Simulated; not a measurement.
# In2F6, PBE: a self-consistent calculation at fixed positions

Program: an electronic-structure code (development build), plane waves with its own PAW datasets. The cell is strained, with displaced atoms. It was generated, and needn't be a real material.

## Input

Lengths are in Å, energies in eV and positions fractional. Keys for the starting density, mixing and convergence are left out.

```yaml
crystal:
  lattice:
    - [5.585803, 0.002632, -0.020264]
    - [-2.790622, 4.891503, -0.104849]
    - [-2.810091, 1.512016, 4.563723]
  atoms:
    - { symbol: In, position: [0.014105, 0.980323, 0.021811] }
    - { symbol: In, position: [0.516191, 0.532541, 0.499021] }
    - { symbol: F, position: [0.86684, 0.756411, 0.732772] }
    - { symbol: F, position: [0.239158, 0.367396, 0.74333] }
    - { symbol: F, position: [0.648257, 0.118411, 0.758632] }
    - { symbol: F, position: [0.126512, 0.255855, 0.238946] }
    - { symbol: F, position: [0.738158, 0.653906, 0.240556] }
    - { symbol: F, position: [0.367936, 0.873468, 0.255962] }
kpoints:
  mp_grid: { grid: [4, 4, 4], shift: [0.0, 0.5, 0.5] }
magnetization:
  spin_polarized: false
scf:
  occupations: { method: fermi_dirac }
  lower_state_search: "off"
hamiltonian:
  pseudopotentials: { kind: paw }
  xc: pbe
basis:
  ecutwfc: 420
```

## Result

- Free energy: -16048.3804 eV per cell, -2006.0475 eV per atom (its zero depends on the PAW datasets)
- Energy extrapolated to zero smearing: -16048.3804 eV per cell
- Valence electrons: 68
- k-points at the start of the run: 32
- Spin: not polarised

Electrons near each atom are the smooth valence density's integral over a sphere (radii in Å: In 1.40, F 0.96). The spheres may overlap, only waves up to 11 Å⁻¹ are summed, and the values aren't ionic charges.

| Atom | Electrons |
|---|---|
| In 1 | 11.70 |
| In 2 | 11.66 |
| F 3 | 6.78 |
| F 4 | 6.69 |
| F 5 | 6.68 |
| F 6 | 6.70 |
| F 7 | 6.75 |
| F 8 | 6.77 |

Long-wave Fourier components of the smooth valence density, as its integral over the cell times exp(-iG·r), in electrons:

| h k l | d, Å | Re | Im |
|---|---|---|---|
| 0 1 0 | 4.679 | 1.42 | 3.83 |
| 0 0 1 | 4.588 | -0.11 | -1.34 |
| 1 -1 -1 | 4.548 | 0.41 | -0.65 |
| 1 0 0 | 4.532 | 0.60 | 0.72 |
| 1 0 -1 | 4.024 | 23.8 | -1.40 |
| 1 -1 0 | 3.997 | 24.0 | 1.90 |
| 0 1 1 | 3.896 | 23.4 | -2.79 |
| 0 1 -1 | 2.881 | 8.90 | -0.54 |
| 1 1 0 | 2.816 | -1.29 | -1.81 |
| 1 -2 -1 | 2.814 | 1.92 | 1.37 |
| 2 -1 -1 | 2.793 | -2.45 | -1.77 |
| 1 -1 -2 | 2.783 | 8.99 | 1.83 |
| 1 0 1 | 2.767 | 8.32 | -1.04 |
| 1 1 -1 | 2.451 | 22.5 | 2.24 |

This state isn't known to be the ground state.
